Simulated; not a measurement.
# Ag3SI, PBE: a self-consistent calculation at fixed positions

Program: an electronic-structure code (development build), plane waves with its own PAW datasets. The cell is strained, with displaced atoms. It was generated, and needn't be a real material.

## Input

Lengths are in Å, energies in eV and positions fractional. Keys for the starting density, mixing and convergence are left out.

```yaml
crystal:
  lattice:
    - [4.666451, -0.028554, -0.026331]
    - [-0.028554, 4.762514, 0.082124]
    - [-0.026331, 0.082124, 4.99344]
  atoms:
    - { symbol: Ag, position: [0.557189, 0.883785, 0.026583] }
    - { symbol: Ag, position: [0.02908, 0.51578, 0.906044] }
    - { symbol: Ag, position: [0.889739, 0.991603, 0.520016] }
    - { symbol: S, position: [0.028385, 0.023664, 0.029029] }
    - { symbol: I, position: [0.502141, 0.529777, 0.488795] }
kpoints:
  mp_grid: { grid: [4, 4, 4], shift: [0.0, 0.0, 0.0] }
magnetization:
  spin_polarized: false
scf:
  occupations: { method: fermi_dirac, width: 0.0141 }
  lower_state_search: "off"
hamiltonian:
  pseudopotentials: { kind: paw }
  xc: pbe
basis:
  ecutwfc: 420
```

## Result

- Free energy: -31186.6189 eV per cell, -6237.3238 eV per atom (its zero depends on the PAW datasets)
- Energy extrapolated to zero smearing: -31186.6189 eV per cell
- Valence electrons: 80
- k-points at the start of the run: 36
- Spin: not polarised

Electrons near each atom are the smooth valence density's integral over a sphere (radii in Å: Ag 1.40, S 1.32, I 1.40). The spheres may overlap, only waves up to 11 Å⁻¹ are summed, and the values aren't ionic charges.

| Atom | Electrons |
|---|---|
| Ag 1 | 18.18 |
| Ag 2 | 18.07 |
| Ag 3 | 18.02 |
| S 4 | 5.56 |
| I 5 | 15.11 |

Long-wave Fourier components of the smooth valence density, as its integral over the cell times exp(-iG·r), in electrons:

| h k l | d, Å | Re | Im |
|---|---|---|---|
| 0 0 1 | 4.991 | 3.97 | 6.54 |
| 0 1 0 | 4.760 | 2.93 | 14.9 |
| 1 0 0 | 4.666 | 3.74 | 12.2 |
| 0 1 1 | 3.504 | 0.01 | -0.53 |
| 1 0 -1 | 3.427 | 1.33 | -17.9 |
| 1 0 1 | 3.391 | 3.26 | 4.46 |
| 0 1 -1 | 3.388 | -1.58 | 14.2 |
| 1 -1 0 | 3.352 | 5.06 | 23.1 |
| 1 1 0 | 3.313 | -2.02 | 4.87 |
| 1 -1 -1 | 2.824 | -32.6 | 8.16 |
| 1 1 1 | 2.780 | -40.1 | -12.9 |
| 1 -1 1 | 2.743 | -31.1 | -3.03 |
| 1 1 -1 | 2.740 | -32.1 | -3.85 |
| 0 0 2 | 2.495 | 34.8 | 4.32 |

This state isn't known to be the ground state.
